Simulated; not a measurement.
# Se2NdRb, r2SCAN: a self-consistent calculation at fixed positions

Program: an electronic-structure code (development build), plane waves with its own PAW datasets. The cell matches entry 4318772 of the Crystallography Open Database, at 0.993 times its volume per atom.

## Input

Lengths are in Å, energies in eV and positions fractional. Keys for the starting density, mixing and convergence are left out.

```yaml
crystal:
  lattice:
    - [2.15659082, 1.24510682, 7.8718982]
    - [-2.15659082, 1.24510682, 7.8718982]
    - [0.0, -2.49021364, 7.8718982]
  atoms:
    - { symbol: Se, position: [0.23382, 0.23382, 0.23382] }
    - { symbol: Se, position: [0.76618, 0.76618, 0.76618] }
    - { symbol: Nd, position: [0.5, 0.5, 0.5] }
    - { symbol: Rb, position: [0.0, 0.0, 0.0] }
kpoints:
  mp_grid: { grid: [5, 5, 5], shift: [0.0, 0.0, 0.0] }
magnetization:
  spin_polarized: false
scf:
  occupations: { method: fermi_dirac }
  lower_state_search: standard
hamiltonian:
  pseudopotentials: { kind: paw }
  xc: r2scan
basis:
  ecutwfc: 500
```

## Result

- Free energy: -21584.5924 eV per cell, -5396.1481 eV per atom (its zero depends on the PAW datasets)
- Energy extrapolated to zero smearing: -21584.4091 eV per cell
- Valence electrons: 55
- k-points at the start of the run: 19
- Spin: not polarised

Electrons near each atom are the smooth valence density's integral over a sphere (radii in Å: Se 1.40, Nd 1.40, Rb 1.40). The spheres may overlap, only waves up to 11 Å⁻¹ are summed, and the values aren't ionic charges.

| Atom | Electrons |
|---|---|
| Se 1 | 15.13 |
| Se 2 | 15.13 |
| Nd 3 | 11.41 |
| Rb 4 | 7.46 |

Long-wave Fourier components of the smooth valence density, as its integral over the cell times exp(-iG·r), in electrons:

| h k l | d, Å | Re | Im |
|---|---|---|---|
| 1 1 1 | 7.872 | -13.5 | 0.00 |
| 2 2 2 | 3.936 | -6.83 | 0.00 |
| 0 1 0 | 3.689 | -0.32 | 0.00 |
| 1 0 0 | 3.689 | -0.32 | 0.00 |
| 0 0 1 | 3.689 | -0.32 | 0.00 |
| 0 1 1 | 3.561 | -10.9 | 0.00 |
| 1 0 1 | 3.561 | -10.9 | 0.00 |
| 1 1 0 | 3.561 | -10.9 | 0.00 |
| 1 2 1 | 3.157 | 32.2 | 0.00 |
| 2 1 1 | 3.157 | 32.2 | 0.00 |
| 1 1 2 | 3.157 | 32.2 | 0.00 |
| 1 2 2 | 2.930 | 8.19 | 0.00 |
| 2 1 2 | 2.930 | 8.19 | 0.00 |
| 2 2 1 | 2.930 | 8.19 | 0.00 |

This state isn't known to be the ground state.
